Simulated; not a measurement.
# Cd8Au8, r2SCAN: a self-consistent calculation at fixed positions

Program: an electronic-structure code (development build), plane waves with its own PAW datasets. The cell is a slab in vacuum. It was generated, and needn't be a real material.

## Input

Lengths are in Å, energies in eV and positions fractional. Keys for the starting density, mixing and convergence are left out.

```yaml
crystal:
  lattice:
    - [4.398409, 0.0, 0.0]
    - [0.042073, 4.486112, 0.0]
    - [0.0, 0.0, 27.325739]
  atoms:
    - { symbol: Cd, position: [0.479757, 0.53328, 0.101946] }
    - { symbol: Cd, position: [0.431968, 0.48392, 0.271934] }
    - { symbol: Cd, position: [0.42697, 0.498695, 0.408792] }
    - { symbol: Cd, position: [0.426797, 0.48461, 0.572558] }
    - { symbol: Au, position: [0.039092, 0.567167, 0.036783] }
    - { symbol: Au, position: [0.015117, 0.465181, 0.18053] }
    - { symbol: Au, position: [0.956236, 0.5375, 0.344106] }
    - { symbol: Au, position: [0.954902, 0.51316, 0.495589] }
    - { symbol: Au, position: [0.474788, 0.017432, 0.042483] }
    - { symbol: Au, position: [0.484809, 0.049193, 0.19444] }
    - { symbol: Au, position: [0.447171, 0.999443, 0.341889] }
    - { symbol: Au, position: [0.408021, 0.978234, 0.491093] }
    - { symbol: Cd, position: [0.958784, 0.038084, 0.119167] }
    - { symbol: Cd, position: [0.976442, 0.967412, 0.262168] }
    - { symbol: Cd, position: [0.952919, 0.019316, 0.417171] }
    - { symbol: Cd, position: [0.926995, 0.987284, 0.57502] }
kpoints:
  mp_grid: { grid: [4, 4, 1], shift: [0.5, 0.5, 0.0] }
magnetization:
  spin_polarized: false
scf:
  occupations: { method: fermi_dirac }
  lower_state_search: "off"
hamiltonian:
  pseudopotentials: { kind: paw }
  xc: r2scan
basis:
  ecutwfc: 500
```

## Result

- Free energy: -171452.5298 eV per cell, -10715.7831 eV per atom (its zero depends on the PAW datasets)
- Energy extrapolated to zero smearing: -171452.4418 eV per cell
- Valence electrons: 312
- k-points at the start of the run: 8
- Spin: not polarised

Electrons near each atom are the smooth valence density's integral over a sphere (radii in Å: Cd 1.40, Au 1.40). The spheres may overlap, only waves up to 11 Å⁻¹ are summed, and the values aren't ionic charges.

| Atom | Electrons |
|---|---|
| Cd 1 | 18.77 |
| Cd 2 | 18.69 |
| Cd 3 | 18.72 |
| Cd 4 | 18.61 |
| Au 5 | 17.74 |
| Au 6 | 17.84 |
| Au 7 | 17.84 |
| Au 8 | 17.75 |
| Au 9 | 17.76 |
| Au 10 | 17.80 |
| Au 11 | 17.82 |
| Au 12 | 17.75 |
| Cd 13 | 18.74 |
| Cd 14 | 18.68 |
| Cd 15 | 18.69 |
| Cd 16 | 18.60 |

Long-wave Fourier components of the smooth valence density, as its integral over the cell times exp(-iG·r), in electrons:

| h k l | d, Å | Re | Im |
|---|---|---|---|
| 0 0 1 | 27.326 | -50.8 | -145 |
| 0 0 2 | 13.663 | 39.1 | -33.1 |
| 0 0 3 | 9.109 | -17.5 | -18.9 |
| 0 0 4 | 6.831 | -2.94 | -47.1 |
| 0 0 5 | 5.465 | 6.92 | -0.38 |
| 0 0 6 | 4.554 | -24.3 | -24.3 |
| 0 1 0 | 4.486 | 0.74 | 2.34 |
| 0 1 1 | 4.427 | -3.71 | -3.79 |
| 0 1 -1 | 4.427 | 2.42 | 0.05 |
| 1 0 0 | 4.398 | 3.70 | -18.5 |
| 1 0 1 | 4.342 | -12.3 | 0.82 |
| 1 0 -1 | 4.342 | 6.60 | 2.39 |
| 0 1 2 | 4.262 | -10.2 | 7.16 |
| 0 1 -2 | 4.262 | 1.95 | 11.3 |

This state isn't known to be the ground state.
